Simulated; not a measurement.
# Br2CaZn2, r2SCAN: a self-consistent calculation at fixed positions

Program: an electronic-structure code (development build), plane waves with its own PAW datasets. The cell is a known structure type with other elements put in, then strained and with its atoms displaced. It was generated, and needn't be a real material.

## Input

Lengths are in Å, energies in eV and positions fractional. Keys for the starting density, mixing and convergence are left out.

```yaml
crystal:
  lattice:
    - [-0.000595, 4.583535, 1.6e-05]
    - [4.58391, -0.000595, -0.000313]
    - [2.292062, 2.29145, -5.907469]
  atoms:
    - { symbol: Br, position: [0.381117, 0.370182, 0.235881] }
    - { symbol: Br, position: [0.640634, 0.594826, 0.750571] }
    - { symbol: Ca, position: [0.96626, 0.036324, 0.981424] }
    - { symbol: Zn, position: [0.79097, 0.248078, 0.513923] }
    - { symbol: Zn, position: [0.279947, 0.793783, 0.474304] }
kpoints:
  mp_grid: { grid: [4, 4, 3], shift: [0.5, 0.5, 0.5] }
magnetization:
  spin_polarized: false
scf:
  occupations: { method: fermi_dirac, width: 0.0667 }
  lower_state_search: "off"
hamiltonian:
  pseudopotentials: { kind: paw }
  xc: r2scan
basis:
  ecutwfc: 500
```

## Result

- Free energy: -14058.5006 eV per cell, -2811.7001 eV per atom (its zero depends on the PAW datasets)
- Energy extrapolated to zero smearing: -14058.4890 eV per cell
- Valence electrons: 48
- k-points at the start of the run: 24
- Spin: not polarised

Electrons near each atom are the smooth valence density's integral over a sphere (radii in Å: Br 1.40, Ca 1.40, Zn 1.40). The spheres may overlap, only waves up to 11 Å⁻¹ are summed, and the values aren't ionic charges.

| Atom | Electrons |
|---|---|
| Br 1 | 6.18 |
| Br 2 | 6.15 |
| Ca 3 | 8.25 |
| Zn 4 | 11.11 |
| Zn 5 | 11.10 |

Long-wave Fourier components of the smooth valence density, as its integral over the cell times exp(-iG·r), in electrons:

| h k l | d, Å | Re | Im |
|---|---|---|---|
| 0 0 1 | 5.907 | -12.9 | 0.20 |
| 0 1 1 | 4.274 | 0.42 | -1.70 |
| 0 1 0 | 4.273 | 2.76 | -2.73 |
| 1 0 0 | 4.273 | 1.25 | 1.78 |
| 1 0 1 | 4.273 | -3.35 | 3.07 |
| 1 -1 0 | 3.242 | -5.60 | 3.02 |
| 1 1 1 | 3.241 | -4.43 | 6.62 |
| 0 1 2 | 2.987 | 7.65 | 0.89 |
| 1 0 -1 | 2.987 | 10.9 | -0.32 |
| 1 0 2 | 2.987 | 13.1 | 1.72 |
| 0 1 -1 | 2.987 | 4.21 | -0.92 |
| 0 0 2 | 2.954 | 15.9 | 1.98 |
| 1 -1 -1 | 2.842 | 20.9 | -0.33 |
| 1 -1 1 | 2.842 | 20.9 | 1.83 |

This state isn't known to be the ground state.
